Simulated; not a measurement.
# Ga2Cs2F6, PBE: a self-consistent calculation at fixed positions

Program: an electronic-structure code (development build), plane waves with its own PAW datasets. The cell is disordered. It was generated, and needn't be a real material.

## Input

Lengths are in Å, energies in eV and positions fractional. Keys for the starting density, mixing and convergence are left out.

```yaml
crystal:
  lattice:
    - [4.589177, -1.218815, 0.136209]
    - [-0.289389, 5.8168, 0.446529]
    - [0.410969, -0.309958, 7.2341]
  atoms:
    - { symbol: Ga, position: [0.03531, 0.534948, 0.112583] }
    - { symbol: Ga, position: [0.63336, 0.555498, 0.914026] }
    - { symbol: Cs, position: [0.606625, 0.882661, 0.297986] }
    - { symbol: Cs, position: [0.088765, 0.259854, 0.683082] }
    - { symbol: F, position: [0.569385, 0.37876, 0.188791] }
    - { symbol: F, position: [0.795521, 0.733206, 0.645804] }
    - { symbol: F, position: [0.847065, 0.475475, 0.395577] }
    - { symbol: F, position: [0.416001, 0.881277, 0.695816] }
    - { symbol: F, position: [0.341876, 0.86135, 0.934486] }
    - { symbol: F, position: [0.980832, 0.86836, 0.961929] }
kpoints:
  mp_grid: { grid: [4, 3, 3], shift: [0.5, 0.5, 0.0] }
magnetization:
  spin_polarized: false
scf:
  occupations: { method: fermi_dirac }
  lower_state_search: "off"
hamiltonian:
  pseudopotentials: { kind: paw }
  xc: pbe
basis:
  ecutwfc: 420
```

## Result

- Free energy: -23753.9171 eV per cell, -2375.3917 eV per atom (its zero depends on the PAW datasets)
- Energy extrapolated to zero smearing: -23753.8245 eV per cell
- Valence electrons: 86
- k-points at the start of the run: 18
- Spin: not polarised

Electrons near each atom are the smooth valence density's integral over a sphere (radii in Å: Ga 1.40, Cs 1.40, F 0.96). The spheres may overlap, only waves up to 11 Å⁻¹ are summed, and the values aren't ionic charges.

| Atom | Electrons |
|---|---|
| Ga 1 | 11.84 |
| Ga 2 | 11.81 |
| Cs 3 | 6.71 |
| Cs 4 | 6.70 |
| F 5 | 6.68 |
| F 6 | 6.63 |
| F 7 | 6.65 |
| F 8 | 6.57 |
| F 9 | 6.62 |
| F 10 | 6.70 |

Long-wave Fourier components of the smooth valence density, as its integral over the cell times exp(-iG·r), in electrons:

| h k l | d, Å | Re | Im |
|---|---|---|---|
| 0 0 1 | 7.206 | 17.6 | 3.84 |
| 0 1 0 | 5.559 | -15.9 | 19.6 |
| 0 1 1 | 4.541 | -16.4 | 20.8 |
| 1 0 0 | 4.503 | 0.64 | 12.4 |
| 0 1 -1 | 4.274 | 1.87 | -3.72 |
| 1 -1 0 | 4.179 | -3.46 | -11.8 |
| 1 0 1 | 4.020 | 5.12 | -7.87 |
| 1 -1 1 | 3.703 | -1.88 | 2.85 |
| 1 0 -1 | 3.645 | -4.89 | -0.96 |
| 0 0 2 | 3.603 | 0.60 | -2.79 |
| 1 -1 -1 | 3.533 | 4.10 | -19.7 |
| 0 1 2 | 3.114 | -6.55 | 9.26 |
| 1 1 0 | 3.070 | -9.38 | -15.4 |
| 1 0 2 | 2.975 | 2.72 | -8.59 |

This state isn't known to be the ground state.
